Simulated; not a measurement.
# Sm2Ni4Sn4, r2SCAN: a self-consistent calculation at fixed positions

Program: an electronic-structure code (development build), plane waves with its own PAW datasets. The cell is strained, with displaced atoms. It was generated, and needn't be a real material.

## Input

Lengths are in Å, energies in eV and positions fractional. Keys for the starting density, mixing and convergence are left out.

```yaml
crystal:
  lattice:
    - [-2.250285, 2.26305, 5.141263]
    - [4.506883, -0.015922, 0.009677]
    - [2.218441, 6.768691, -5.146218]
  atoms:
    - { symbol: Sm, position: [0.012419, 0.989625, 0.004521] }
    - { symbol: Sm, position: [0.49794, 0.999453, 0.493505] }
    - { symbol: Ni, position: [0.118171, 0.244954, 0.625047] }
    - { symbol: Ni, position: [0.623393, 0.215903, 0.136941] }
    - { symbol: Ni, position: [0.384525, 0.758873, 0.872296] }
    - { symbol: Ni, position: [0.863457, 0.752658, 0.381277] }
    - { symbol: Sn, position: [0.059894, 0.373873, 0.313783] }
    - { symbol: Sn, position: [0.55961, 0.360763, 0.809323] }
    - { symbol: Sn, position: [0.446534, 0.608041, 0.186816] }
    - { symbol: Sn, position: [0.919063, 0.613938, 0.679009] }
kpoints:
  mp_grid: { grid: [4, 4, 2], shift: [0.0, 0.0, 0.0] }
magnetization:
  spin_polarized: false
scf:
  occupations: { method: cold, width: 0.0549 }
hamiltonian:
  pseudopotentials: { kind: paw }
  xc: r2scan
basis:
  ecutwfc: 500
```

## Result

- Free energy: -64045.2422 eV per cell, -6404.5242 eV per atom (its zero depends on the PAW datasets)
- Energy extrapolated to zero smearing: -64045.2484 eV per cell
- Valence electrons: 160
- k-points at the start of the run: 20
- Spin: not polarised

Electrons near each atom are the smooth valence density's integral over a sphere (radii in Å: Sm 1.40, Ni 1.38, Sn 1.40). The spheres may overlap, only waves up to 11 Å⁻¹ are summed, and the values aren't ionic charges.

| Atom | Electrons |
|---|---|
| Sm 1 | 13.55 |
| Sm 2 | 13.57 |
| Ni 3 | 17.57 |
| Ni 4 | 17.61 |
| Ni 5 | 17.55 |
| Ni 6 | 17.64 |
| Sn 7 | 12.51 |
| Sn 8 | 12.53 |
| Sn 9 | 12.53 |
| Sn 10 | 12.56 |

Long-wave Fourier components of the smooth valence density, as its integral over the cell times exp(-iG·r), in electrons:

| h k l | d, Å | Re | Im |
|---|---|---|---|
| 0 0 1 | 8.274 | -2.54 | -1.31 |
| 1 0 0 | 5.462 | -2.06 | 2.57 |
| 1 0 -1 | 5.147 | -40.2 | -3.60 |
| 0 0 2 | 4.137 | -7.75 | -0.58 |
| 0 1 0 | 4.135 | -2.37 | -0.91 |
| 1 0 1 | 4.134 | -7.04 | -1.90 |
| 1 -1 -1 | 4.122 | -9.46 | 0.09 |
| 1 -1 0 | 3.965 | -0.11 | 0.73 |
| 0 1 1 | 3.949 | 2.17 | -0.87 |
| 1 0 -2 | 3.748 | 3.81 | 0.93 |
| 0 1 -1 | 3.491 | 3.31 | 2.14 |
| 1 -1 -2 | 3.465 | 1.81 | -0.67 |
| 1 -1 1 | 3.201 | -3.28 | 0.80 |
| 0 1 2 | 3.179 | -3.87 | 4.70 |

This state isn't known to be the ground state.
